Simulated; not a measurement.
# RuC, r2SCAN: a self-consistent calculation at fixed positions

Program: an electronic-structure code (development build), plane waves with its own PAW datasets. The cell is a known structure type with other elements put in, at an estimated volume. It was generated, and needn't be a real material.

## Input

Lengths are in Å, energies in eV and positions fractional. Keys for the starting density, mixing and convergence are left out.

```yaml
crystal:
  lattice:
    - [0.0, 2.156924, 2.156924]
    - [2.156924, 0.0, 2.156924]
    - [2.156924, 2.156924, 0.0]
  atoms:
    - { symbol: Ru, position: [0.0, 0.0, 0.0] }
    - { symbol: C, position: [0.25, 0.25, 0.25] }
kpoints:
  mp_grid: { grid: [7, 7, 7], shift: [0.0, 0.0, 0.0] }
magnetization:
  spin_polarized: false
scf:
  occupations: { method: fermi_dirac }
  lower_state_search: "off"
hamiltonian:
  pseudopotentials: { kind: paw }
  xc: r2scan
basis:
  ecutwfc: 500
```

## Result

- Free energy: -6141.1705 eV per cell, -3070.5853 eV per atom (its zero depends on the PAW datasets)
- Energy extrapolated to zero smearing: -6141.1703 eV per cell
- Valence electrons: 20
- k-points at the start of the run: 20
- Spin: not polarised

Electrons near each atom are the smooth valence density's integral over a sphere (radii in Å: Ru 1.40, C 1.06). The spheres may overlap, only waves up to 11 Å⁻¹ are summed, and the values aren't ionic charges.

| Atom | Electrons |
|---|---|
| Ru 1 | 16.43 |
| C 2 | 4.60 |

Long-wave Fourier components of the smooth valence density, as the integral over the cell of the density times exp(-iG·r), in electrons:

| h k l | d, Å | Re | Im |
|---|---|---|---|
| 0 0 1 | 2.491 | 7.93 | -1.93 |
| 0 1 0 | 2.491 | 7.93 | -1.93 |
| 1 0 0 | 2.491 | 7.93 | -1.93 |
| 1 1 1 | 2.491 | 7.93 | 1.93 |
| 0 1 1 | 2.157 | 5.13 | 0.00 |
| 1 0 1 | 2.157 | 5.13 | 0.00 |
| 1 1 0 | 2.157 | 5.13 | 0.00 |
| 1 2 1 | 1.525 | 3.74 | 0.00 |
| 2 1 1 | 1.525 | 3.74 | 0.00 |
| 0 1 -1 | 1.525 | 3.74 | 0.00 |
| 1 0 -1 | 1.525 | 3.74 | 0.00 |
| 1 1 2 | 1.525 | 3.74 | 0.00 |
| 1 -1 0 | 1.525 | 3.74 | 0.00 |
| 0 1 2 | 1.301 | 1.94 | 0.18 |

This state isn't known to be the ground state.
